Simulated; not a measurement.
# NiRu2, r2SCAN: a self-consistent calculation at fixed positions

Program: an electronic-structure code (development build), plane waves with its own PAW datasets. The system is an isolated atom, molecule or cluster in a periodic box.

## Input

Lengths are in Å, energies in eV and positions fractional. Keys for the starting density, mixing and convergence are left out.

```yaml
crystal:
  lattice:
    - [9.272487, 0.0, 0.0]
    - [0.0, 11.443139, 0.0]
    - [0.0, 0.0, 9.697993]
  atoms:
    - { symbol: Ni, position: [0.548944717, 0.518580383, 0.539699572] }
    - { symbol: Ru, position: [0.513969753, 0.365494504, 0.568735075] }
    - { symbol: Ru, position: [0.451055283, 0.634505496, 0.431264925] }
kpoints:
  mp_grid: { grid: [1, 1, 1], shift: [0.0, 0.0, 0.0] }
magnetization:
  spin_polarized: false
scf:
  occupations: { method: fermi_dirac }
  lower_state_search: "off"
hamiltonian:
  pseudopotentials: { kind: paw }
  xc: r2scan
basis:
  ecutwfc: 500
```

## Result

- Free energy: -17610.0115 eV per cell, -5870.0038 eV per atom (its zero depends on the PAW datasets)
- Energy extrapolated to zero smearing: -17609.8495 eV per cell
- Valence electrons: 50
- k-points at the start of the run: 1
- Spin: not polarised

Electrons near each atom are the smooth valence density's integral over a sphere (radii in Å: Ni 1.38, Ru 1.40). The spheres may overlap, only waves up to 11 Å⁻¹ are summed, and the values aren't ionic charges.

| Atom | Electrons |
|---|---|
| Ni 1 | 19.72 |
| Ru 2 | 15.77 |
| Ru 3 | 15.32 |

Long-wave Fourier components of the smooth valence density, as its integral over the cell times exp(-iG·r), in electrons:

| h k l | d, Å | Re | Im |
|---|---|---|---|
| 0 1 0 | 11.443 | -38.1 | 2.10 |
| 0 0 1 | 9.698 | -44.4 | 4.37 |
| 1 0 0 | 9.273 | -45.9 | 2.15 |
| 0 1 1 | 7.398 | 42.6 | -6.20 |
| 0 1 -1 | 7.398 | 25.7 | 2.26 |
| 1 1 0 | 7.204 | 38.6 | -4.58 |
| 1 -1 0 | 7.204 | 31.5 | -1.62 |
| 1 0 1 | 6.702 | 37.4 | -6.49 |
| 1 0 -1 | 6.702 | 44.4 | 2.02 |
| 1 1 1 | 5.783 | -39.6 | 7.52 |
| 1 1 -1 | 5.783 | -29.4 | 1.45 |
| 1 -1 1 | 5.783 | -18.0 | 6.68 |
| 1 -1 -1 | 5.783 | -38.9 | -3.44 |
| 0 2 0 | 5.722 | 13.2 | -3.79 |

This state isn't known to be the ground state.
